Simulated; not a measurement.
# GaAs, r2SCAN: a self-consistent calculation at fixed positions

Program: an electronic-structure code (development build), plane waves with its own PAW datasets. The cell is a known structure type with other elements put in, at an estimated volume. It was generated, and needn't be a real material.

## Input

Lengths are in Å, energies in eV and positions fractional. Keys for the starting density, mixing and convergence are left out.

```yaml
crystal:
  lattice:
    - [0.0, 2.809544, 2.809544]
    - [2.809544, 0.0, 2.809544]
    - [2.809544, 2.809544, 0.0]
  atoms:
    - { symbol: Ga, position: [0.0, 0.0, 0.0] }
    - { symbol: As, position: [0.25, 0.25, 0.25] }
kpoints:
  mp_grid: { grid: [6, 6, 6], shift: [0.0, 0.0, 0.0] }
magnetization:
  spin_polarized: false
scf:
  occupations: { method: gaussian, width: 0.0471 }
  lower_state_search: "off"
hamiltonian:
  pseudopotentials: { kind: paw }
  xc: r2scan
basis:
  ecutwfc: 500
```

## Result

- Free energy: -8655.7308 eV per cell, -4327.8654 eV per atom (its zero depends on the PAW datasets)
- Energy extrapolated to zero smearing: -8655.7308 eV per cell
- Valence electrons: 28
- k-points at the start of the run: 16
- Spin: not polarised

Electrons near each atom are the smooth valence density's integral over a sphere (radii in Å: Ga 1.40, As 1.40). The spheres may overlap, only waves up to 11 Å⁻¹ are summed, and the values aren't ionic charges.

| Atom | Electrons |
|---|---|
| Ga 1 | 12.16 |
| As 2 | 14.31 |

Long-wave Fourier components of the smooth valence density, as its integral over the cell times exp(-iG·r), in electrons:

| h k l | d, Å | Re | Im |
|---|---|---|---|
| 0 0 1 | 3.244 | 9.45 | -10.6 |
| 0 1 0 | 3.244 | 9.45 | -10.6 |
| 1 0 0 | 3.244 | 9.45 | -10.6 |
| 1 1 1 | 3.244 | 9.45 | 10.6 |
| 0 1 1 | 2.809 | -0.90 | 0.00 |
| 1 0 1 | 2.809 | -0.90 | 0.00 |
| 1 1 0 | 2.809 | -0.90 | 0.00 |
| 1 2 1 | 1.987 | 14.0 | 0.00 |
| 2 1 1 | 1.987 | 14.0 | 0.00 |
| 0 1 -1 | 1.987 | 14.0 | 0.00 |
| 1 0 -1 | 1.987 | 14.0 | 0.00 |
| 1 1 2 | 1.987 | 14.0 | 0.00 |
| 1 -1 0 | 1.987 | 14.0 | 0.00 |
| 0 1 2 | 1.694 | 5.99 | 5.87 |

This state isn't known to be the ground state.
